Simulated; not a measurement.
# Be5Tl, r2SCAN: a self-consistent calculation at fixed positions

Program: an electronic-structure code (development build), plane waves with its own PAW datasets. The cell is a known structure type with other elements put in, at an estimated volume. It was generated, and needn't be a real material.

## Input

Lengths are in Å, energies in eV and positions fractional. Keys for the starting density, mixing and convergence are left out.

```yaml
crystal:
  lattice:
    - [0.0, 3.221746, 3.221746]
    - [3.221746, 0.0, 3.221746]
    - [3.221746, 3.221746, 0.0]
  atoms:
    - { symbol: Be, position: [0.625, 0.625, 0.625] }
    - { symbol: Be, position: [0.125, 0.625, 0.625] }
    - { symbol: Be, position: [0.625, 0.625, 0.125] }
    - { symbol: Be, position: [0.625, 0.125, 0.625] }
    - { symbol: Tl, position: [0.0, 0.0, 0.0] }
    - { symbol: Be, position: [0.25, 0.25, 0.25] }
kpoints:
  mp_grid: { grid: [5, 5, 5], shift: [0.0, 0.0, 0.0] }
magnetization:
  spin_polarized: false
scf:
  occupations: { method: fermi_dirac }
  lower_state_search: "off"
hamiltonian:
  pseudopotentials: { kind: paw }
  xc: r2scan
basis:
  ecutwfc: 500
```

## Result

- Free energy: -11922.1060 eV per cell, -1987.0177 eV per atom (its zero depends on the PAW datasets)
- Energy extrapolated to zero smearing: -11922.0851 eV per cell
- Valence electrons: 23
- k-points at the start of the run: 10
- Spin: not polarised

Electrons near each atom are the smooth valence density's integral over a sphere (radii in Å: Be 1.31, Tl 1.40). The spheres may overlap, only waves up to 11 Å⁻¹ are summed, and the values aren't ionic charges.

| Atom | Electrons |
|---|---|
| Be 1 | 2.05 |
| Be 2 | 2.05 |
| Be 3 | 2.05 |
| Be 4 | 2.05 |
| Tl 5 | 11.60 |
| Be 6 | 1.64 |

Long-wave Fourier components of the smooth valence density, as its integral over the cell times exp(-iG·r), in electrons:

| h k l | d, Å | Re | Im |
|---|---|---|---|
| 0 0 1 | 3.720 | 7.10 | 0.44 |
| 0 1 0 | 3.720 | 7.10 | 0.44 |
| 1 0 0 | 3.720 | 7.10 | 0.44 |
| 1 1 1 | 3.720 | 7.10 | -0.44 |
| 0 1 1 | 3.222 | 6.82 | 0.00 |
| 1 0 1 | 3.222 | 6.82 | 0.00 |
| 1 1 0 | 3.222 | 6.82 | 0.00 |
| 0 1 -1 | 2.278 | 4.98 | 0.00 |
| 1 0 -1 | 2.278 | 4.98 | 0.00 |
| 1 1 2 | 2.278 | 4.98 | 0.00 |
| 1 -1 0 | 2.278 | 4.98 | 0.00 |
| 1 2 1 | 2.278 | 4.98 | 0.00 |
| 2 1 1 | 2.278 | 4.98 | 0.00 |
| 0 1 2 | 1.943 | 3.57 | -0.09 |

This state isn't known to be the ground state.
